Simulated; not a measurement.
# ReO6YSr2, PBE: a self-consistent calculation at fixed positions

Program: an electronic-structure code (development build), plane waves with its own PAW datasets. The cell is a slab in vacuum. It was generated, and needn't be a real material.

## Input

Lengths are in Å, energies in eV and positions fractional. Keys for the starting density, mixing and convergence are left out.

```yaml
crystal:
  lattice:
    - [5.793994, 0.0, 0.0]
    - [-2.658695, -5.193796, 0.0]
    - [0.0, 0.0, 20.92946858]
  atoms:
    - { symbol: Re, position: [0.098258, 0.838775, 0.46646174] }
    - { symbol: O, position: [0.277723, 0.201583, 0.41185655] }
    - { symbol: O, position: [0.475734, 0.979005, 0.51180095] }
    - { symbol: O, position: [0.960156, 0.516746, 0.535592] }
    - { symbol: O, position: [0.785172, 0.703808, 0.42692424] }
    - { symbol: O, position: [0.951692, 0.015432, 0.5287775] }
    - { symbol: O, position: [0.319083, 0.713085, 0.43325112] }
    - { symbol: "Y", position: [0.769818, 0.199121, 0.59387407] }
    - { symbol: Sr, position: [0.432993, 0.578855, 0.52625158] }
    - { symbol: Sr, position: [0.791196, 0.214504, 0.40612594] }
kpoints:
  mp_grid: { grid: [4, 4, 1], shift: [0.5, 0.5, 0.0] }
magnetization:
  spin_polarized: false
scf:
  occupations: { method: fermi_dirac }
  lower_state_search: "off"
hamiltonian:
  pseudopotentials: { kind: paw }
  xc: pbe
efield:
  axis: 3
  dipole_correction: true
basis:
  ecutwfc: 420
```

## Result

- Free energy: -25212.6087 eV per cell, -2521.2609 eV per atom (its zero depends on the PAW datasets)
- Energy extrapolated to zero smearing: -25212.4978 eV per cell
- Valence electrons: 82
- k-points at the start of the run: 8
- Spin: not polarised

Electrons near each atom are the smooth valence density's integral over a sphere (radii in Å: Re 1.40, O 0.95, Y 1.40, Sr 1.40). The spheres may overlap, only waves up to 11 Å⁻¹ are summed, and the values aren't ionic charges.

| Atom | Electrons |
|---|---|
| Re 1 | 14.03 |
| O 2 | 5.46 |
| O 3 | 5.65 |
| O 4 | 5.63 |
| O 5 | 5.67 |
| O 6 | 5.60 |
| O 7 | 5.66 |
| Y 8 | 8.95 |
| Sr 9 | 8.16 |
| Sr 10 | 7.88 |

Long-wave Fourier components of the smooth valence density, as its integral over the cell times exp(-iG·r), in electrons:

| h k l | d, Å | Re | Im |
|---|---|---|---|
| 0 0 1 | 20.930 | -74.8 | -6.32 |
| 0 0 2 | 10.465 | 55.9 | 10.9 |
| 0 0 3 | 6.976 | -32.1 | -12.1 |
| 0 0 4 | 5.232 | 10.4 | 9.34 |
| 0 1 0 | 5.194 | 8.28 | 5.04 |
| 1 0 0 | 5.157 | 8.81 | 1.88 |
| 0 1 1 | 5.041 | -4.12 | -8.16 |
| 0 1 -1 | 5.041 | -11.0 | -5.62 |
| 1 0 1 | 5.008 | -12.9 | -1.07 |
| 1 0 -1 | 5.008 | -3.51 | 0.44 |
| 1 -1 0 | 4.960 | -9.63 | -1.07 |
| 1 -1 1 | 4.827 | 3.83 | -1.75 |
| 1 -1 -1 | 4.827 | 12.7 | 4.88 |
| 0 1 2 | 4.652 | -0.76 | 13.7 |

This state isn't known to be the ground state.
